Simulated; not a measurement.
# EuPd3B, PBE: a self-consistent calculation at fixed positions

Program: an electronic-structure code (development build), plane waves with its own PAW datasets. The cell matches entry 1511115 of the Crystallography Open Database, at 1.024 times its volume per atom.

## Input

Lengths are in Å, energies in eV and positions fractional. Keys for the starting density, mixing and convergence are left out.

```yaml
crystal:
  lattice:
    - [4.22879126, 0.0, 0.0]
    - [0.0, 4.22879126, 0.0]
    - [0.0, 0.0, 4.22879126]
  atoms:
    - { symbol: Eu, position: [0.0, 0.0, 0.0] }
    - { symbol: Pd, position: [0.0, 0.5, 0.5] }
    - { symbol: Pd, position: [0.5, 0.0, 0.5] }
    - { symbol: Pd, position: [0.5, 0.5, 0.0] }
    - { symbol: B, position: [0.5, 0.5, 0.5] }
kpoints:
  mp_grid: { grid: [4, 4, 4], shift: [0.0, 0.0, 0.0] }
magnetization:
  spin_polarized: true
scf:
  occupations: { method: fermi_dirac }
hamiltonian:
  pseudopotentials: { kind: paw }
  xc: pbe
basis:
  ecutwfc: 420
```

## Result

- Free energy: -29843.2622 eV per cell, -5968.6524 eV per atom (its zero depends on the PAW datasets)
- Energy extrapolated to zero smearing: -29843.1469 eV per cell
- Valence electrons: 74
- k-points at the start of the run: 10
- Spin: collinear
- Total spin moment of the cell: about 6.8 μB

Electrons near each atom are the smooth valence density's integral over a sphere (radii in Å: Eu 1.40, Pd 1.40, B 1.15). The spheres may overlap, only waves up to 11 Å⁻¹ are summed, and the values aren't ionic charges. The spin moments are the program's own, from other spheres that don't overlap.

| Atom | Electrons | Spin moment, μB |
|---|---|---|
| Eu 1 | 14.94 | 6.58 |
| Pd 2 | 17.56 | -0.01 |
| Pd 3 | 17.56 | -0.01 |
| Pd 4 | 17.56 | -0.01 |
| B 5 | 3.25 | -0.01 |

Long-wave Fourier components of the smooth valence density, as its integral over the cell times exp(-iG·r), in electrons:

| h k l | d, Å | Re | Im |
|---|---|---|---|
| 0 0 1 | 4.229 | -3.93 | 0.00 |
| 0 1 0 | 4.229 | -3.93 | 0.00 |
| 1 0 0 | 4.229 | -3.93 | 0.00 |
| 0 1 1 | 2.990 | -0.63 | 0.00 |
| 0 1 -1 | 2.990 | -0.63 | 0.00 |
| 1 0 1 | 2.990 | -0.63 | 0.00 |
| 1 0 -1 | 2.990 | -0.63 | 0.00 |
| 1 1 0 | 2.990 | -0.63 | 0.00 |
| 1 -1 0 | 2.990 | -0.63 | 0.00 |
| 1 1 1 | 2.442 | 35.6 | 0.00 |
| 1 1 -1 | 2.442 | 35.6 | 0.00 |
| 1 -1 1 | 2.442 | 35.6 | 0.00 |
| 1 -1 -1 | 2.442 | 35.6 | 0.00 |
| 0 0 2 | 2.114 | 31.1 | 0.00 |

This state isn't known to be the ground state.
